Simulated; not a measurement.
# O7Mg2P2Pd2SnCe, PBEsol: a self-consistent calculation at fixed positions

Program: an electronic-structure code (development build), plane waves with its own PAW datasets. The cell is a stack of two films. It was generated, and needn't be a real material.

## Input

Lengths are in Å, energies in eV and positions fractional. Keys for the starting density, mixing and convergence are left out.

```yaml
crystal:
  lattice:
    - [4.739612, 0.00868, -0.000126]
    - [0.409332, 5.127871, -0.010935]
    - [-0.000248, -0.019968, 9.367463]
  atoms:
    - { symbol: O, position: [0.591843, 0.885219, 0.270744] }
    - { symbol: O, position: [0.885274, 0.227405, 0.309948] }
    - { symbol: O, position: [0.182645, 0.911453, 0.061354] }
    - { symbol: O, position: [0.279313, 0.494285, 0.235519] }
    - { symbol: O, position: [0.943411, 0.864406, 0.483342] }
    - { symbol: Mg, position: [0.005782, 0.273194, 0.103844] }
    - { symbol: Mg, position: [0.137946, 0.475991, 0.447187] }
    - { symbol: P, position: [0.737135, 0.008299, 0.396973] }
    - { symbol: P, position: [0.417873, 0.693891, 0.151752] }
    - { symbol: O, position: [0.433675, 0.174114, 0.493863] }
    - { symbol: O, position: [0.71301, 0.577354, 0.055278] }
    - { symbol: Pd, position: [0.332393, 0.884832, 0.666078] }
    - { symbol: Pd, position: [0.841807, 0.38788, 0.665825] }
    - { symbol: Sn, position: [0.852833, 0.908889, 0.864464] }
    - { symbol: Ce, position: [0.342284, 0.372403, 0.858179] }
kpoints:
  mp_grid: { grid: [4, 4, 2], shift: [0.0, 0.5, 0.0] }
magnetization:
  spin_polarized: false
scf:
  occupations: { method: gaussian, width: 0.0216 }
  lower_state_search: "off"
hamiltonian:
  pseudopotentials: { kind: paw }
  xc: pbesol
basis:
  ecutwfc: 420
```

## Result

- Free energy: -35480.5972 eV per cell, -2365.3731 eV per atom (its zero depends on the PAW datasets)
- Energy extrapolated to zero smearing: -35480.5958 eV per cell
- Valence electrons: 134
- k-points at the start of the run: 16
- Spin: not polarised

Electrons near each atom are the smooth valence density's integral over a sphere (radii in Å: O 0.95, Mg 1.40, P 1.39, Pd 1.40, Sn 1.40, Ce 1.40). The spheres may overlap, only waves up to 11 Å⁻¹ are summed, and the values aren't ionic charges.

| Atom | Electrons |
|---|---|
| O 1 | 5.97 |
| O 2 | 5.85 |
| O 3 | 5.67 |
| O 4 | 5.92 |
| O 5 | 5.95 |
| Mg 6 | 9.46 |
| Mg 7 | 9.21 |
| P 8 | 9.00 |
| P 9 | 7.59 |
| O 10 | 5.60 |
| O 11 | 5.68 |
| Pd 12 | 17.10 |
| Pd 13 | 17.17 |
| Sn 14 | 12.15 |
| Ce 15 | 9.33 |

Long-wave Fourier components of the smooth valence density, as its integral over the cell times exp(-iG·r), in electrons:

| h k l | d, Å | Re | Im |
|---|---|---|---|
| 0 0 1 | 9.367 | -7.51 | 10.8 |
| 0 1 0 | 5.127 | 1.33 | -3.96 |
| 1 0 0 | 4.724 | 13.7 | -2.13 |
| 0 0 2 | 4.684 | -5.24 | -12.0 |
| 0 1 -1 | 4.506 | 2.36 | -1.13 |
| 0 1 1 | 4.489 | -4.04 | 8.92 |
| 1 0 1 | 4.218 | -0.48 | 1.73 |
| 1 0 -1 | 4.217 | 3.21 | 4.53 |
| 1 1 0 | 3.624 | -1.36 | -11.6 |
| 0 1 -2 | 3.465 | 0.22 | -6.14 |
| 0 1 2 | 3.451 | 0.30 | 6.06 |
| 1 1 -1 | 3.383 | -0.66 | -7.47 |
| 1 1 1 | 3.377 | 13.9 | 0.62 |
| 1 -1 0 | 3.341 | -12.1 | 11.7 |

This state isn't known to be the ground state.
